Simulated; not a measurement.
# Sr2Sn2, PBEsol: a self-consistent calculation at fixed positions

Program: an electronic-structure code (development build), plane waves with its own PAW datasets. The cell is a crystal's, with a point defect. It was generated, and needn't be a real material.

## Input

Lengths are in Å, energies in eV and positions fractional. Keys for the starting density, mixing and convergence are left out.

```yaml
crystal:
  lattice:
    - [5.100188, -0.025875, -0.006951]
    - [2.580853, -6.335545, 0.076537]
    - [0.006168, 0.05973, -4.638721]
  atoms:
    - { symbol: Sr, position: [0.436953, 0.130806, 0.727265] }
    - { symbol: Sn, position: [0.556216, 0.850921, 0.226692] }
    - { symbol: Sr, position: [0.122157, 0.741139, 0.771616] }
    - { symbol: Sn, position: [0.85543, 0.275042, 0.261427] }
kpoints:
  mp_grid: { grid: [4, 3, 4], shift: [0.0, 0.5, 0.5] }
magnetization:
  spin_polarized: false
scf:
  occupations: { method: fermi_dirac, width: 0.0324 }
  lower_state_search: "off"
hamiltonian:
  pseudopotentials: { kind: paw }
  xc: pbesol
basis:
  ecutwfc: 420
```

## Result

- Free energy: -18884.4390 eV per cell, -4721.1097 eV per atom (its zero depends on the PAW datasets)
- Energy extrapolated to zero smearing: -18884.4329 eV per cell
- Valence electrons: 48
- k-points at the start of the run: 24
- Spin: not polarised

Electrons near each atom are the smooth valence density's integral over a sphere (radii in Å: Sr 1.40, Sn 1.40). The spheres may overlap, only waves up to 11 Å⁻¹ are summed, and the values aren't ionic charges.

| Atom | Electrons |
|---|---|
| Sr 1 | 8.15 |
| Sn 2 | 12.32 |
| Sr 3 | 7.99 |
| Sn 4 | 12.08 |

Long-wave Fourier components of the smooth valence density, as the integral over the cell of the density times exp(-iG·r), in electrons:

| h k l | d, Å | Re | Im |
|---|---|---|---|
| 0 1 0 | 6.321 | 10.4 | -0.07 |
| 1 1 0 | 4.746 | -3.58 | -6.19 |
| 1 0 0 | 4.713 | -5.09 | 5.16 |
| 0 0 1 | 4.638 | 0.76 | -8.22 |
| 0 1 -1 | 3.785 | 3.69 | 3.77 |
| 0 1 1 | 3.694 | -2.95 | 2.61 |
| 1 1 -1 | 3.329 | 16.6 | 0.01 |
| 1 0 1 | 3.326 | 14.9 | 1.48 |
| 1 1 1 | 3.306 | -17.3 | -0.05 |
| 1 0 -1 | 3.286 | -15.6 | -1.97 |
| 1 2 0 | 3.264 | -13.3 | -5.75 |
| 1 -1 0 | 3.233 | -15.4 | 4.44 |
| 0 2 0 | 3.160 | -15.9 | 5.37 |
| 1 2 -1 | 2.692 | 17.7 | -2.95 |

This state isn't known to be the ground state.
